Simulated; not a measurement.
# Li2Mn4O8, PBEsol: a self-consistent calculation at fixed positions

Program: an electronic-structure code (development build), plane waves with its own PAW datasets. The cell matches entry 1513962 of the Crystallography Open Database, at 0.982 times its volume per atom.

## Input

Lengths are in Å, energies in eV and positions fractional. Keys for the starting density, mixing and convergence are left out.

```yaml
crystal:
  lattice:
    - [0.0, 4.09741717, 4.09741717]
    - [4.09741717, 0.0, 4.09741717]
    - [4.09741717, 4.09741717, 0.0]
  atoms:
    - { symbol: Li, position: [0.125, 0.125, 0.125] }
    - { symbol: Li, position: [0.875, 0.875, 0.875] }
    - { symbol: Mn, position: [0.5, 0.5, 0.5] }
    - { symbol: Mn, position: [0.0, 0.5, 0.5] }
    - { symbol: Mn, position: [0.5, 0.5, 0.0] }
    - { symbol: Mn, position: [0.5, 0.0, 0.5] }
    - { symbol: O, position: [0.261, 0.261, 0.261] }
    - { symbol: O, position: [0.283, 0.739, 0.739] }
    - { symbol: O, position: [0.261, 0.261, 0.717] }
    - { symbol: O, position: [0.739, 0.283, 0.739] }
    - { symbol: O, position: [0.717, 0.261, 0.261] }
    - { symbol: O, position: [0.739, 0.739, 0.739] }
    - { symbol: O, position: [0.261, 0.717, 0.261] }
    - { symbol: O, position: [0.739, 0.739, 0.283] }
kpoints:
  mp_grid: { grid: [4, 4, 4], shift: [0.0, 0.0, 0.0] }
magnetization:
  spin_polarized: true
scf:
  occupations: { method: cold, width: 0.0123 }
hamiltonian:
  pseudopotentials: { kind: paw }
  xc: pbesol
basis:
  ecutwfc: 420
```

## Result

- Free energy: -20373.6817 eV per cell, -1455.2630 eV per atom (its zero depends on the PAW datasets)
- Energy extrapolated to zero smearing: -20373.6816 eV per cell
- Valence electrons: 114
- k-points at the start of the run: 36 (the crystal's symmetry wasn't imposed)
- Spin: collinear
- Total spin moment of the cell: about 10.0 μB

Electrons near each atom are the smooth valence density's integral over a sphere (radii in Å: Li 1.40, Mn 1.40, O 0.95). The spheres may overlap, only waves up to 11 Å⁻¹ are summed, and the values aren't ionic charges. The spin moments are the program's own, from other spheres that don't overlap.

| Atom | Electrons | Spin moment, μB |
|---|---|---|
| Li 1 | 3.76 | 0.01 |
| Li 2 | 3.76 | 0.01 |
| Mn 3 | 15.44 | 2.15 |
| Mn 4 | 15.44 | 2.15 |
| Mn 5 | 15.44 | 2.15 |
| Mn 6 | 15.44 | 2.15 |
| O 7 | 5.68 | 0.02 |
| O 8 | 5.68 | 0.02 |
| O 9 | 5.68 | 0.02 |
| O 10 | 5.68 | 0.02 |
| O 11 | 5.68 | 0.02 |
| O 12 | 5.68 | 0.02 |
| O 13 | 5.68 | 0.02 |
| O 14 | 5.68 | 0.02 |

Long-wave Fourier components of the smooth valence density, as its integral over the cell times exp(-iG·r), in electrons:

| h k l | d, Å | Re | Im |
|---|---|---|---|
| 0 0 1 | 4.731 | -26.1 | 0.00 |
| 0 1 0 | 4.731 | -26.1 | 0.00 |
| 1 0 0 | 4.731 | -26.1 | 0.00 |
| 1 1 1 | 4.731 | 26.1 | 0.00 |
| 0 1 -1 | 2.897 | 4.34 | 0.00 |
| 1 0 -1 | 2.897 | 4.34 | 0.00 |
| 1 1 2 | 2.897 | -4.34 | 0.00 |
| 1 2 1 | 2.897 | -4.34 | 0.00 |
| 1 -1 0 | 2.897 | 4.34 | 0.00 |
| 2 1 1 | 2.897 | -4.34 | 0.00 |
| 0 1 2 | 2.471 | -19.3 | 0.00 |
| 0 2 1 | 2.471 | -19.3 | 0.00 |
| 1 0 2 | 2.471 | -19.3 | 0.00 |
| 1 1 -1 | 2.471 | 19.3 | 0.00 |

This state isn't known to be the ground state.
